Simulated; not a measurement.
# F6NaTlCs2, r2SCAN with spin-orbit coupling: a self-consistent calculation at fixed positions

Program: an electronic-structure code (development build), plane waves with its own PAW datasets. The cell is a known structure type with other elements put in, at an estimated volume. It was generated, and needn't be a real material.

## Input

Lengths are in Å, energies in eV and positions fractional. Keys for the starting density, mixing and convergence are left out.

```yaml
crystal:
  lattice:
    - [0.0, 4.517595, 4.517595]
    - [4.517595, 0.0, 4.517595]
    - [4.517595, 4.517595, 0.0]
  atoms:
    - { symbol: F, position: [0.76, 0.24, 0.24] }
    - { symbol: F, position: [0.24, 0.76, 0.24] }
    - { symbol: F, position: [0.24, 0.76, 0.76] }
    - { symbol: F, position: [0.76, 0.24, 0.76] }
    - { symbol: F, position: [0.24, 0.24, 0.76] }
    - { symbol: F, position: [0.76, 0.76, 0.24] }
    - { symbol: Na, position: [0.5, 0.5, 0.5] }
    - { symbol: Tl, position: [0.0, 0.0, 0.0] }
    - { symbol: Cs, position: [0.25, 0.25, 0.25] }
    - { symbol: Cs, position: [0.75, 0.75, 0.75] }
kpoints:
  mp_grid: { grid: [4, 4, 4], shift: [0.0, 0.0, 0.0] }
magnetization:
  noncollinear: true
  spin_orbit: true
scf:
  occupations: { method: fermi_dirac }
hamiltonian:
  pseudopotentials: { kind: paw_fr }
  xc: r2scan
basis:
  ecutwfc: 500
```

## Result

- Free energy: -29128.0500 eV per cell, -2912.8050 eV per atom (its zero depends on the PAW datasets)
- Energy extrapolated to zero smearing: -29128.0500 eV per cell
- Valence electrons: 82
- k-points at the start of the run: 8
- Spin: spinor wavefunctions, with every site's spin moment under 0.01 μB

Electrons near each atom are the smooth valence density's integral over a sphere (radii in Å: F 0.96, Na 1.40, Tl 1.40, Cs 1.40). The spheres may overlap, only waves up to 11 Å⁻¹ are summed, and the values aren't ionic charges.

| Atom | Electrons |
|---|---|
| F 1 | 6.71 |
| F 2 | 6.71 |
| F 3 | 6.71 |
| F 4 | 6.71 |
| F 5 | 6.71 |
| F 6 | 6.71 |
| Na 7 | 8.32 |
| Tl 8 | 11.27 |
| Cs 9 | 6.69 |
| Cs 10 | 6.69 |

Long-wave Fourier components of the smooth valence density, as the integral over the cell of the density times exp(-iG·r), in electrons:

| h k l | d, Å | Re | Im |
|---|---|---|---|
| 0 0 1 | 5.216 | 4.64 | 0.00 |
| 0 1 0 | 5.216 | 4.64 | 0.00 |
| 1 0 0 | 5.216 | 4.64 | 0.00 |
| 1 1 1 | 5.216 | 4.64 | 0.00 |
| 0 1 1 | 4.518 | 19.2 | 0.00 |
| 1 0 1 | 4.518 | 19.2 | 0.00 |
| 1 1 0 | 4.518 | 19.2 | 0.00 |
| 0 1 -1 | 3.194 | 9.58 | 0.00 |
| 1 0 -1 | 3.194 | 9.58 | 0.00 |
| 1 1 2 | 3.194 | 9.58 | 0.00 |
| 1 2 1 | 3.194 | 9.58 | 0.00 |
| 1 -1 0 | 3.194 | 9.58 | 0.00 |
| 2 1 1 | 3.194 | 9.58 | 0.00 |
| 0 1 2 | 2.724 | -0.83 | 0.00 |

This state isn't known to be the ground state.
